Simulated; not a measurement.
# Ba2FeUO6, r2SCAN: a self-consistent calculation at fixed positions

Program: an electronic-structure code (development build), plane waves with its own PAW datasets. The cell matches entry 1001094 of the Crystallography Open Database, at 1.022 times its volume per atom.

## Input

Lengths are in Å, energies in eV and positions fractional. Keys for the starting density, mixing and convergence are left out.

```yaml
crystal:
  lattice:
    - [0.0, 4.2103945, 4.2103945]
    - [4.2103945, 0.0, 4.2103945]
    - [4.2103945, 4.2103945, 0.0]
  atoms:
    - { symbol: Ba, position: [0.25, 0.25, 0.25] }
    - { symbol: Ba, position: [0.75, 0.75, 0.75] }
    - { symbol: Fe, position: [0.5, 0.5, 0.5] }
    - { symbol: U, position: [0.0, 0.0, 0.0] }
    - { symbol: O, position: [0.741, 0.259, 0.259] }
    - { symbol: O, position: [0.259, 0.741, 0.259] }
    - { symbol: O, position: [0.259, 0.741, 0.741] }
    - { symbol: O, position: [0.741, 0.259, 0.741] }
    - { symbol: O, position: [0.259, 0.259, 0.741] }
    - { symbol: O, position: [0.741, 0.741, 0.259] }
kpoints:
  mp_grid: { grid: [4, 4, 4], shift: [0.0, 0.0, 0.0] }
magnetization:
  spin_polarized: false
scf:
  occupations: { method: fermi_dirac }
  lower_state_search: standard
hamiltonian:
  pseudopotentials: { kind: paw }
  xc: r2scan
basis:
  ecutwfc: 500
```

## Result

- Free energy: -33938.2216 eV per cell, -3393.8222 eV per atom (its zero depends on the PAW datasets)
- Energy extrapolated to zero smearing: -33938.1391 eV per cell
- Valence electrons: 86
- k-points at the start of the run: 8
- Spin: not polarised

Electrons near each atom are the smooth valence density's integral over a sphere (radii in Å: Ba 1.40, Fe 1.40, U 1.40, O 0.95). The spheres may overlap, only waves up to 11 Å⁻¹ are summed, and the values aren't ionic charges.

| Atom | Electrons |
|---|---|
| Ba 1 | 7.36 |
| Ba 2 | 7.36 |
| Fe 3 | 15.98 |
| U 4 | 11.16 |
| O 5 | 5.68 |
| O 6 | 5.68 |
| O 7 | 5.68 |
| O 8 | 5.68 |
| O 9 | 5.68 |
| O 10 | 5.68 |

Long-wave Fourier components of the smooth valence density, as the integral over the cell of the density times exp(-iG·r), in electrons:

| h k l | d, Å | Re | Im |
|---|---|---|---|
| 0 0 1 | 4.862 | -6.26 | 0.00 |
| 0 1 0 | 4.862 | -6.26 | 0.00 |
| 1 0 0 | 4.862 | -6.26 | 0.00 |
| 1 1 1 | 4.862 | -6.26 | 0.00 |
| 0 1 1 | 4.210 | 21.0 | 0.00 |
| 1 0 1 | 4.210 | 21.0 | 0.00 |
| 1 1 0 | 4.210 | 21.0 | 0.00 |
| 0 1 -1 | 2.977 | 14.4 | 0.00 |
| 1 0 -1 | 2.977 | 14.4 | 0.00 |
| 1 1 2 | 2.977 | 14.4 | 0.00 |
| 1 -1 0 | 2.977 | 14.4 | 0.00 |
| 1 2 1 | 2.977 | 14.4 | 0.00 |
| 2 1 1 | 2.977 | 14.4 | 0.00 |
| 0 1 2 | 2.539 | -5.90 | 0.00 |

This state isn't known to be the ground state. Spin polarisation was switched off, and a magnetic state may lie much lower.
